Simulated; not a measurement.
# La4H8, a composed functional: a self-consistent calculation at fixed positions

Program: an electronic-structure code (development build), plane waves with its own PAW datasets. The cell is a known structure type with other elements put in, at an estimated volume, with no exact symmetry. It was generated, and needn't be a real material.

## Input

Lengths are in Å, energies in eV and positions fractional. Keys for the starting density, mixing and convergence are left out.

```yaml
crystal:
  lattice:
    - [6.25267334, 0.02576325, -0.02694544]
    - [0.01562131, 3.78735533, -0.02229174]
    - [-0.03093546, -0.04220725, 7.14986784]
  atoms:
    - { symbol: La, position: [0.294017, 0.172256, 0.901089] }
    - { symbol: La, position: [0.254308, 0.779713, 0.404844] }
    - { symbol: La, position: [0.794908, 0.257835, 0.614578] }
    - { symbol: La, position: [0.779755, 0.739122, 0.091147] }
    - { symbol: H, position: [0.620482, 0.234048, 0.904163] }
    - { symbol: H, position: [0.862908, 0.702272, 0.438895] }
    - { symbol: H, position: [0.123986, 0.244038, 0.573583] }
    - { symbol: H, position: [0.36095, 0.740411, 0.094091] }
    - { symbol: H, position: [0.080947, 0.258846, 0.127057] }
    - { symbol: H, position: [0.464521, 0.792896, 0.647234] }
    - { symbol: H, position: [0.551567, 0.294381, 0.293285] }
    - { symbol: H, position: [0.932506, 0.766311, 0.859973] }
kpoints:
  mp_grid: { grid: [3, 5, 3], shift: [0.0, 0.5, 0.0] }
magnetization:
  spin_polarized: false
scf:
  occupations: { method: fermi_dirac }
  lower_state_search: "off"
hamiltonian:
  pseudopotentials: { kind: paw }
  xc: { exchange: { rpw86: 0.57, pbe: 0.43 }, correlation: pbesol }
basis:
  ecutwfc: 420
```

## Result

- Free energy: -25306.5081 eV per cell, -2108.8757 eV per atom (its zero depends on the PAW datasets)
- Energy extrapolated to zero smearing: -25306.3925 eV per cell
- Valence electrons: 52
- k-points at the start of the run: 23
- Spin: not polarised

Electrons near each atom are the smooth valence density's integral over a sphere (radii in Å: La 1.40, H 0.66). The spheres may overlap, only waves up to 11 Å⁻¹ are summed, and the values aren't ionic charges.

| Atom | Electrons |
|---|---|
| La 1 | 8.33 |
| La 2 | 8.26 |
| La 3 | 8.28 |
| La 4 | 8.29 |
| H 5 | 0.73 |
| H 6 | 0.70 |
| H 7 | 0.73 |
| H 8 | 0.70 |
| H 9 | 0.67 |
| H 10 | 0.67 |
| H 11 | 0.62 |
| H 12 | 0.72 |

Long-wave Fourier components of the smooth valence density, as its integral over the cell times exp(-iG·r), in electrons:

| h k l | d, Å | Re | Im |
|---|---|---|---|
| 0 0 1 | 7.149 | 0.98 | 1.23 |
| 1 0 0 | 6.252 | 1.28 | -0.16 |
| 1 0 -1 | 4.726 | -1.00 | 1.12 |
| 1 0 1 | 4.687 | -3.19 | 0.65 |
| 0 1 0 | 3.787 | 2.89 | 0.49 |
| 0 0 2 | 3.575 | 7.16 | -0.58 |
| 0 1 -1 | 3.363 | -8.68 | -1.56 |
| 0 1 1 | 3.330 | 10.9 | 1.53 |
| 1 1 0 | 3.251 | -0.65 | -3.13 |
| 1 -1 0 | 3.228 | -1.09 | -4.10 |
| 2 0 0 | 3.126 | -13.4 | 6.13 |
| 1 0 -2 | 3.115 | -11.6 | 2.06 |
| 1 0 2 | 3.092 | 13.6 | -3.62 |
| 1 1 -1 | 2.976 | -12.0 | 2.22 |

This state isn't known to be the ground state.
